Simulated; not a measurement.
# Au4Si4Ce2, PBE: a self-consistent calculation at fixed positions

Program: an electronic-structure code (development build), plane waves with its own PAW datasets. The cell is strained, with displaced atoms. It was generated, and needn't be a real material.

## Input

Lengths are in Å, energies in eV and positions fractional. Keys for the starting density, mixing and convergence are left out.

```yaml
crystal:
  lattice:
    - [-2.351498, 6.685693, 5.205947]
    - [4.414862, -0.089563, -0.008215]
    - [2.172373, 2.036614, -5.038345]
  atoms:
    - { symbol: Au, position: [0.375819, 0.176572, 0.877257] }
    - { symbol: Au, position: [0.898435, 0.202548, 0.42839] }
    - { symbol: Au, position: [0.138082, 0.701153, 0.631252] }
    - { symbol: Au, position: [0.644292, 0.752175, 0.17983] }
    - { symbol: Si, position: [0.198796, 0.343377, 0.438215] }
    - { symbol: Si, position: [0.69696, 0.365388, 0.900264] }
    - { symbol: Si, position: [0.298442, 0.691871, 0.089672] }
    - { symbol: Si, position: [0.806296, 0.628597, 0.589563] }
    - { symbol: Ce, position: [0.025794, 0.009658, 0.018986] }
    - { symbol: Ce, position: [0.506649, 0.975366, 0.491812] }
kpoints:
  mp_grid: { grid: [3, 5, 4], shift: [0.0, 0.5, 0.5] }
magnetization:
  spin_polarized: false
scf:
  occupations: { method: fermi_dirac }
  lower_state_search: "off"
hamiltonian:
  pseudopotentials: { kind: paw }
  xc: pbe
basis:
  ecutwfc: 420
```

## Result

- Free energy: -68295.2985 eV per cell, -6829.5298 eV per atom (its zero depends on the PAW datasets)
- Energy extrapolated to zero smearing: -68295.0732 eV per cell
- Valence electrons: 116
- k-points at the start of the run: 30
- Spin: not polarised

Electrons near each atom are the smooth valence density's integral over a sphere (radii in Å: Au 1.40, Si 1.40, Ce 1.40). The spheres may overlap, only waves up to 11 Å⁻¹ are summed, and the values aren't ionic charges.

| Atom | Electrons |
|---|---|
| Au 1 | 18.21 |
| Au 2 | 18.03 |
| Au 3 | 18.03 |
| Au 4 | 18.02 |
| Si 5 | 3.67 |
| Si 6 | 3.46 |
| Si 7 | 4.05 |
| Si 8 | 3.91 |
| Ce 9 | 9.31 |
| Ce 10 | 9.31 |

Long-wave Fourier components of the smooth valence density, as the integral over the cell of the density times exp(-iG·r), in electrons:

| h k l | d, Å | Re | Im |
|---|---|---|---|
| 1 0 0 | 8.120 | 2.16 | -2.77 |
| 0 0 1 | 5.246 | -7.33 | 0.54 |
| 1 0 -1 | 5.073 | -44.0 | -7.10 |
| 2 0 0 | 4.060 | 5.35 | -2.79 |
| 1 -1 -1 | 4.050 | -0.18 | -1.87 |
| 0 1 0 | 4.042 | 15.4 | 2.29 |
| 1 0 1 | 3.948 | 8.32 | -1.62 |
| 1 -1 0 | 3.912 | -2.63 | 3.25 |
| 0 1 1 | 3.794 | 10.4 | -3.24 |
| 2 0 -1 | 3.735 | 2.44 | 1.61 |
| 2 -1 -1 | 3.475 | 6.05 | -3.49 |
| 1 1 0 | 3.383 | -5.21 | -2.97 |
| 2 -1 0 | 3.165 | -29.7 | 18.6 |
| 1 1 1 | 3.039 | -31.4 | -0.74 |

This state isn't known to be the ground state. Spin polarisation was switched off, and a magnetic state may lie much lower.
